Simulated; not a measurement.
# NaScTe2, a composed functional: a self-consistent calculation at fixed positions

Program: an electronic-structure code (development build), plane waves with its own PAW datasets. The cell is a known structure type with other elements put in, at an estimated volume, with no exact symmetry. It was generated, and needn't be a real material.

## Input

Lengths are in Å, energies in eV and positions fractional. Keys for the starting density, mixing and convergence are left out.

```yaml
crystal:
  lattice:
    - [4.09246973, 0.00929035, -0.00119138]
    - [-2.03818936, 3.53158925, 0.00880707]
    - [-2.04567334, 1.19096871, 7.36395482]
  atoms:
    - { symbol: Na, position: [0.049274, 0.885868, 0.973731] }
    - { symbol: Sc, position: [0.540501, 0.551637, 0.476586] }
    - { symbol: Te, position: [0.260141, 0.68513, 0.728362] }
    - { symbol: Te, position: [0.699335, 0.275128, 0.284974] }
kpoints:
  mp_grid: { grid: [5, 5, 3], shift: [0.5, 0.0, 0.5] }
magnetization:
  spin_polarized: false
scf:
  occupations: { method: gaussian, width: 0.2119 }
  lower_state_search: "off"
hamiltonian:
  pseudopotentials: { kind: paw }
  xc:
    exchange: { pbe: { weight: 1.0, kappa: 1.113, mu: 0.1244 } }
    correlation: { pbe: { weight: 1.0, beta: 0.0313 } }
basis:
  ecutwfc: 420
```

## Result

- Free energy: -17424.8135 eV per cell, -4356.2034 eV per atom (its zero depends on the PAW datasets)
- Energy extrapolated to zero smearing: -17424.8134 eV per cell
- Valence electrons: 52
- k-points at the start of the run: 38
- Spin: not polarised

Electrons near each atom are the smooth valence density's integral over a sphere (radii in Å: Na 1.40, Sc 1.40, Te 1.40). The spheres may overlap, only waves up to 11 Å⁻¹ are summed, and the values aren't ionic charges.

| Atom | Electrons |
|---|---|
| Na 1 | 8.34 |
| Sc 2 | 9.69 |
| Te 3 | 14.27 |
| Te 4 | 14.39 |

Long-wave Fourier components of the smooth valence density, as its integral over the cell times exp(-iG·r), in electrons:

| h k l | d, Å | Re | Im |
|---|---|---|---|
| 0 0 1 | 7.361 | -6.55 | 0.21 |
| 0 0 2 | 3.680 | -6.96 | 6.19 |
| 1 0 0 | 3.505 | -4.23 | -0.85 |
| 1 -1 -1 | 3.492 | 8.50 | -5.40 |
| 0 1 0 | 3.489 | -7.34 | 6.14 |
| 1 0 -1 | 3.377 | -6.61 | -9.20 |
| 0 1 1 | 3.372 | -7.37 | 2.61 |
| 1 -1 0 | 3.364 | -8.05 | -5.53 |
| 1 0 1 | 2.988 | 31.6 | -0.03 |
| 1 -1 -2 | 2.981 | 20.0 | -6.74 |
| 0 1 -1 | 2.971 | 29.6 | 3.72 |
| 0 1 2 | 2.767 | 7.76 | 6.20 |
| 1 0 -2 | 2.764 | 9.03 | 1.16 |
| 1 -1 1 | 2.756 | -6.64 | -5.92 |

This state isn't known to be the ground state.
